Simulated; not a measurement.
# K4Ge2As4, PBEsol: a self-consistent calculation at fixed positions

Program: an electronic-structure code (development build), plane waves with its own PAW datasets. The cell matches entry 1008520 of the Crystallography Open Database, at 1.022 times its volume per atom.

## Input

Lengths are in Å, energies in eV and positions fractional. Keys for the starting density, mixing and convergence are left out.

```yaml
crystal:
  lattice:
    - [0.0, 0.0, 6.595691]
    - [6.694404, -3.539593, 3.297845]
    - [6.694404, 3.539593, -3.297845]
  atoms:
    - { symbol: K, position: [0.337, 0.0186, 0.6926] }
    - { symbol: K, position: [0.663, 0.9814, 0.3074] }
    - { symbol: K, position: [0.163, 0.6926, 0.0186] }
    - { symbol: K, position: [0.837, 0.3074, 0.9814] }
    - { symbol: Ge, position: [0.25, 0.5, 0.5] }
    - { symbol: Ge, position: [0.75, 0.5, 0.5] }
    - { symbol: As, position: [0.3269, 0.7761, 0.4299] }
    - { symbol: As, position: [0.6731, 0.2239, 0.5701] }
    - { symbol: As, position: [0.1731, 0.4299, 0.7761] }
    - { symbol: As, position: [0.8269, 0.5701, 0.2239] }
kpoints:
  mp_grid: { grid: [4, 3, 3], shift: [0.5, 0.0, 0.0] }
magnetization:
  spin_polarized: false
scf:
  occupations: { method: fermi_dirac }
  lower_state_search: "off"
hamiltonian:
  pseudopotentials: { kind: paw }
  xc: pbesol
basis:
  ecutwfc: 420
```

## Result

- Free energy: -33827.0271 eV per cell, -3382.7027 eV per atom (its zero depends on the PAW datasets)
- Energy extrapolated to zero smearing: -33827.0237 eV per cell
- Valence electrons: 124
- k-points at the start of the run: 12
- Spin: not polarised

Electrons near each atom are the smooth valence density's integral over a sphere (radii in Å: K 1.40, Ge 1.40, As 1.40). The spheres may overlap, only waves up to 11 Å⁻¹ are summed, and the values aren't ionic charges.

| Atom | Electrons |
|---|---|
| K 1 | 7.81 |
| K 2 | 7.81 |
| K 3 | 7.81 |
| K 4 | 7.81 |
| Ge 5 | 13.04 |
| Ge 6 | 13.04 |
| As 7 | 14.07 |
| As 8 | 14.07 |
| As 9 | 14.07 |
| As 10 | 14.07 |

Long-wave Fourier components of the smooth valence density, as its integral over the cell times exp(-iG·r), in electrons:

| h k l | d, Å | Re | Im |
|---|---|---|---|
| 0 1 1 | 6.694 | 33.2 | 0.00 |
| 0 0 1 | 6.258 | -35.7 | 0.00 |
| 0 1 0 | 6.258 | -35.7 | 0.00 |
| 1 0 -2 | 3.915 | -19.7 | 0.00 |
| 1 2 0 | 3.915 | 19.7 | 0.00 |
| 1 1 1 | 3.915 | -19.7 | 0.00 |
| 1 -1 -1 | 3.915 | 19.7 | 0.00 |
| 0 1 2 | 3.775 | -24.8 | 0.00 |
| 0 2 1 | 3.775 | -24.8 | 0.00 |
| 0 1 -1 | 3.540 | -14.8 | 0.00 |
| 0 2 2 | 3.347 | -35.7 | 0.00 |
| 2 1 -1 | 3.298 | 45.0 | 0.00 |
| 0 0 2 | 3.129 | 15.3 | 0.00 |
| 0 2 0 | 3.129 | 15.3 | 0.00 |

This state isn't known to be the ground state.
